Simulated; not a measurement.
# NdPt3CeCu2Si2, PBE: a self-consistent calculation at fixed positions

Program: an electronic-structure code (development build), plane waves with its own PAW datasets. The cell is a stack of two films. It was generated, and needn't be a real material.

## Input

Lengths are in Å, energies in eV and positions fractional. Keys for the starting density, mixing and convergence are left out.

```yaml
crystal:
  lattice:
    - [4.082382, -0.039796, -0.068365]
    - [-0.039796, 4.305287, -0.012953]
    - [-0.161041, -0.030513, 9.690005]
  symmetry: { detect: false, time_reversal: true }
  atoms:
    - { symbol: Nd, position: [0.039773, 0.062668, 0.32226], spin: 3.0 }
    - { symbol: Pt, position: [0.545446, 0.555383, 0.325571] }
    - { symbol: Pt, position: [0.036861, 0.562665, 0.110559] }
    - { symbol: Pt, position: [0.530312, 0.064316, 0.110384] }
    - { symbol: Ce, position: [0.142652, 0.270111, 0.653105], spin: 1.0 }
    - { symbol: Cu, position: [0.145069, 0.760871, 0.901953], spin: 1.0 }
    - { symbol: Cu, position: [0.649025, 0.259701, 0.900254], spin: 1.0 }
    - { symbol: Si, position: [0.635301, 0.761297, 0.771902] }
    - { symbol: Si, position: [0.632297, 0.760708, 0.524124] }
kpoints:
  mp_grid: { grid: [5, 4, 2], shift: [0.0, 0.0, 0.5] }
magnetization:
  spin_polarized: true
scf:
  occupations: { method: fermi_dirac, width: 0.0397 }
  lower_state_search: standard
hamiltonian:
  pseudopotentials: { kind: paw }
  xc: pbe
basis:
  ecutwfc: 420
```

## Result

- Free energy: -66000.4873 eV per cell, -7333.3875 eV per atom (its zero depends on the PAW datasets)
- Energy extrapolated to zero smearing: -66000.4643 eV per cell
- Valence electrons: 126
- k-points at the start of the run: 20
- Spin: collinear
- Total spin moment of the cell: about 3.7 μB

Electrons near each atom are the smooth valence density's integral over a sphere (radii in Å: Nd 1.40, Pt 1.40, Ce 1.40, Cu 1.40, Si 1.40). The spheres may overlap, only waves up to 11 Å⁻¹ are summed, and the values aren't ionic charges. The spin moments are the program's own, from other spheres that don't overlap.

| Atom | Electrons | Spin moment, μB |
|---|---|---|
| Nd 1 | 11.73 | 3.04 |
| Pt 2 | 17.21 | -0.02 |
| Pt 3 | 16.96 | -0.02 |
| Pt 4 | 16.96 | -0.03 |
| Ce 5 | 9.32 | 0.56 |
| Cu 6 | 18.82 | 0.00 |
| Cu 7 | 18.73 | 0.00 |
| Si 8 | 3.50 | 0.00 |
| Si 9 | 3.86 | -0.01 |

Long-wave Fourier components of the smooth valence density, as its integral over the cell times exp(-iG·r), in electrons:

| h k l | d, Å | Re | Im |
|---|---|---|---|
| 0 0 1 | 9.686 | 33.7 | -14.2 |
| 0 0 2 | 4.843 | -1.27 | 15.5 |
| 0 1 0 | 4.305 | -5.00 | -1.72 |
| 1 0 0 | 4.080 | -2.55 | -1.00 |
| 0 1 -1 | 3.943 | -1.67 | -2.03 |
| 0 1 1 | 3.924 | 6.88 | 4.82 |
| 1 0 -1 | 3.806 | -2.14 | -5.18 |
| 1 0 1 | 3.716 | 4.47 | 6.27 |
| 0 0 3 | 3.229 | 1.69 | 12.3 |
| 0 1 -2 | 3.228 | 8.28 | 4.40 |
| 0 1 2 | 3.207 | -3.19 | -1.56 |
| 1 0 -2 | 3.173 | 6.89 | 6.48 |
| 1 0 2 | 3.070 | -4.10 | -5.72 |
| 1 -1 0 | 2.990 | -21.4 | -16.7 |

This state isn't known to be the ground state. An open f shell has many self-consistent states, and a run often ends in a higher one.
